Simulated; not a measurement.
# MgInF5, PBE0: a self-consistent calculation at fixed positions

Program: an electronic-structure code (development build), plane waves with its own PAW datasets. The cell is a known structure type with other elements put in, at an estimated volume, with no exact symmetry. It was generated, and needn't be a real material.

## Input

Lengths are in Å, energies in eV and positions fractional. Keys for the starting density, mixing and convergence are left out.

```yaml
crystal:
  lattice:
    - [0.06102297, -0.08588336, 3.92390976]
    - [3.78793639, -3.2938905, 2.09875699]
    - [3.85625173, 3.44741464, -1.97357661]
  atoms:
    - { symbol: Mg, position: [0.0209, 0.996081, 0.001214] }
    - { symbol: In, position: [0.991405, 0.501088, 0.488619] }
    - { symbol: F, position: [0.988129, 0.734213, 0.740125] }
    - { symbol: F, position: [0.011436, 0.259567, 0.259954] }
    - { symbol: F, position: [0.49902, 0.521551, 0.495992] }
    - { symbol: F, position: [0.677037, 0.795568, 0.185687] }
    - { symbol: F, position: [0.267616, 0.232119, 0.787899] }
kpoints:
  mp_grid: { grid: [3, 2, 2], shift: [0, 0, 0] }
magnetization:
  spin_polarized: false
scf:
  occupations: { method: fermi_dirac, width: 0.0125 }
hamiltonian:
  pseudopotentials: { kind: paw }
  xc: pbe0
basis:
  ecutwfc: 420
```

## Result

The hybrid ran on the mesh above. Its free energy and density were then corrected to a 5×4×4 mesh, by adding the change that a PBE run showed between the two meshes.

- Free energy: -11570.6879 eV per cell, -1652.9554 eV per atom (its zero depends on the PAW datasets)
- Valence electrons: 58
- k-points at the start of the run: 8
- Spin: not polarised

Electrons near each atom are the smooth valence density's integral over a sphere (radii in Å: Mg 1.40, In 1.40, F 0.96). The spheres may overlap, only waves up to 11 Å⁻¹ are summed, and the values aren't ionic charges.

| Atom | Electrons |
|---|---|
| Mg 1 | 8.90 |
| In 2 | 12.96 |
| F 3 | 6.86 |
| F 4 | 6.89 |
| F 5 | 6.87 |
| F 6 | 6.79 |
| F 7 | 6.81 |

Long-wave Fourier components of the smooth valence density, as its integral over the cell times exp(-iG·r), in electrons:

| h k l | d, Å | Re | Im |
|---|---|---|---|
| 0 0 1 | 5.117 | -5.09 | -0.58 |
| 0 1 0 | 4.916 | -6.73 | 0.93 |
| 0 1 1 | 3.818 | 22.4 | -0.26 |
| 1 1 0 | 3.535 | -8.88 | -3.06 |
| 1 1 -1 | 3.445 | 18.8 | 0.21 |
| 1 0 -1 | 3.441 | -6.77 | -1.98 |
| 0 1 -1 | 3.323 | 22.9 | 0.61 |
| 1 0 0 | 3.311 | 17.8 | -1.14 |
| 1 2 0 | 2.568 | -2.72 | 0.65 |
| 1 1 1 | 2.564 | -5.76 | -0.35 |
| 0 0 2 | 2.559 | 0.15 | -0.23 |
| 1 0 -2 | 2.547 | -5.51 | -1.18 |
| 1 1 -2 | 2.463 | 13.6 | -1.50 |
| 0 2 0 | 2.458 | -1.01 | 0.12 |

This state isn't known to be the ground state.
